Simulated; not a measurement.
# Co2F4, r2SCAN: a self-consistent calculation at fixed positions

Program: an electronic-structure code (development build), plane waves with its own PAW datasets. The cell is a known structure type with other elements put in, at an estimated volume. It was generated, and needn't be a real material.

## Input

Lengths are in Å, energies in eV and positions fractional. Keys for the starting density, mixing and convergence are left out.

```yaml
crystal:
  lattice:
    - [4.83924323, 0.0, 0.0]
    - [0.0, 4.83924323, 0.0]
    - [0.0, 0.0, 3.18108465]
  atoms:
    - { symbol: Co, position: [0.0, 0.0, 0.0], spin: 3.0 }
    - { symbol: Co, position: [0.5, 0.5, 0.5], spin: -3.0 }
    - { symbol: F, position: [0.304, 0.304, 0.0] }
    - { symbol: F, position: [0.696, 0.696, 0.0] }
    - { symbol: F, position: [0.804, 0.196, 0.5] }
    - { symbol: F, position: [0.196, 0.804, 0.5] }
kpoints:
  mp_grid: { grid: [4, 4, 6], shift: [0.5, 0.5, 0.0] }
magnetization:
  spin_polarized: true
scf:
  occupations: { method: fermi_dirac }
hamiltonian:
  pseudopotentials: { kind: paw }
  xc: r2scan
basis:
  ecutwfc: 500
```

## Result

- Free energy: -13503.8718 eV per cell, -2250.6453 eV per atom (its zero depends on the PAW datasets)
- Energy extrapolated to zero smearing: -13503.8717 eV per cell
- Valence electrons: 62
- k-points at the start of the run: 24
- Spin: collinear
- Total spin moment of the cell: about 0.0 μB

Electrons near each atom are the smooth valence density's integral over a sphere (radii in Å: Co 1.39, F 0.96). The spheres may overlap, only waves up to 11 Å⁻¹ are summed, and the values aren't ionic charges. The spin moments are the program's own, from other spheres that don't overlap.

| Atom | Electrons | Spin moment, μB |
|---|---|---|
| Co 1 | 16.20 | 2.63 |
| Co 2 | 16.20 | -2.63 |
| F 3 | 6.76 | -0.03 |
| F 4 | 6.76 | -0.03 |
| F 5 | 6.76 | 0.03 |
| F 6 | 6.76 | 0.03 |

Long-wave Fourier components of the smooth valence density, as its integral over the cell times exp(-iG·r), in electrons:

| h k l | d, Å | Re | Im |
|---|---|---|---|
| 1 1 0 | 3.422 | 28.8 | 0.00 |
| 1 -1 0 | 3.422 | 28.8 | 0.00 |
| 0 1 1 | 2.658 | 16.5 | 0.00 |
| 0 1 -1 | 2.658 | 16.5 | 0.00 |
| 1 0 1 | 2.658 | 16.5 | 0.00 |
| 1 0 -1 | 2.658 | 16.5 | 0.00 |
| 0 2 0 | 2.420 | 7.27 | 0.00 |
| 2 0 0 | 2.420 | 7.27 | 0.00 |
| 1 1 1 | 2.330 | -16.5 | 0.00 |
| 1 1 -1 | 2.330 | -16.5 | 0.00 |
| 1 -1 1 | 2.330 | 16.5 | 0.00 |
| 1 -1 -1 | 2.330 | 16.5 | 0.00 |
| 1 2 0 | 2.164 | 10.3 | 0.00 |
| 1 -2 0 | 2.164 | -10.3 | 0.00 |

This state isn't known to be the ground state.
